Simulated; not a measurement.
# CaO, r2SCAN: a self-consistent calculation at fixed positions

Program: an electronic-structure code (development build), plane waves with its own PAW datasets. The cell matches entry 1000044 of the Crystallography Open Database, at 1.017 times its volume per atom.

## Input

Lengths are in Å, energies in eV and positions fractional. Keys for the starting density, mixing and convergence are left out.

```yaml
crystal:
  lattice:
    - [0.0, 2.41267092, 2.41267092]
    - [2.41267092, 0.0, 2.41267092]
    - [2.41267092, 2.41267092, 0.0]
  atoms:
    - { symbol: Ca, position: [0.0, 0.0, 0.0] }
    - { symbol: O, position: [0.5, 0.5, 0.5] }
kpoints:
  mp_grid: { grid: [6, 6, 6], shift: [0.0, 0.0, 0.0] }
magnetization:
  spin_polarized: false
scf:
  occupations: { method: fermi_dirac }
  lower_state_search: "off"
hamiltonian:
  pseudopotentials: { kind: paw }
  xc: r2scan
basis:
  ecutwfc: 500
```

## Result

- Free energy: -2394.0905 eV per cell, -1197.0453 eV per atom (its zero depends on the PAW datasets)
- Energy extrapolated to zero smearing: -2394.0905 eV per cell
- Valence electrons: 16
- k-points at the start of the run: 16
- Spin: not polarised

Electrons near each atom are the smooth valence density's integral over a sphere (radii in Å: Ca 1.40, O 0.95). The spheres may overlap, only waves up to 11 Å⁻¹ are summed, and the values aren't ionic charges.

| Atom | Electrons |
|---|---|
| Ca 1 | 8.62 |
| O 2 | 5.69 |

Long-wave Fourier components of the smooth valence density, as its integral over the cell times exp(-iG·r), in electrons:

| h k l | d, Å | Re | Im |
|---|---|---|---|
| 0 0 1 | 2.786 | 0.93 | 0.00 |
| 0 1 0 | 2.786 | 0.93 | 0.00 |
| 1 0 0 | 2.786 | 0.93 | 0.00 |
| 1 1 1 | 2.786 | 0.93 | 0.00 |
| 0 1 1 | 2.413 | 8.46 | 0.00 |
| 1 0 1 | 2.413 | 8.46 | 0.00 |
| 1 1 0 | 2.413 | 8.46 | 0.00 |
| 0 1 -1 | 1.706 | 4.97 | 0.00 |
| 1 0 -1 | 1.706 | 4.97 | 0.00 |
| 1 1 2 | 1.706 | 4.97 | 0.00 |
| 1 -1 0 | 1.706 | 4.97 | 0.00 |
| 1 2 1 | 1.706 | 4.97 | 0.00 |
| 2 1 1 | 1.706 | 4.97 | 0.00 |
| 0 1 2 | 1.455 | 0.22 | 0.00 |

This state isn't known to be the ground state.
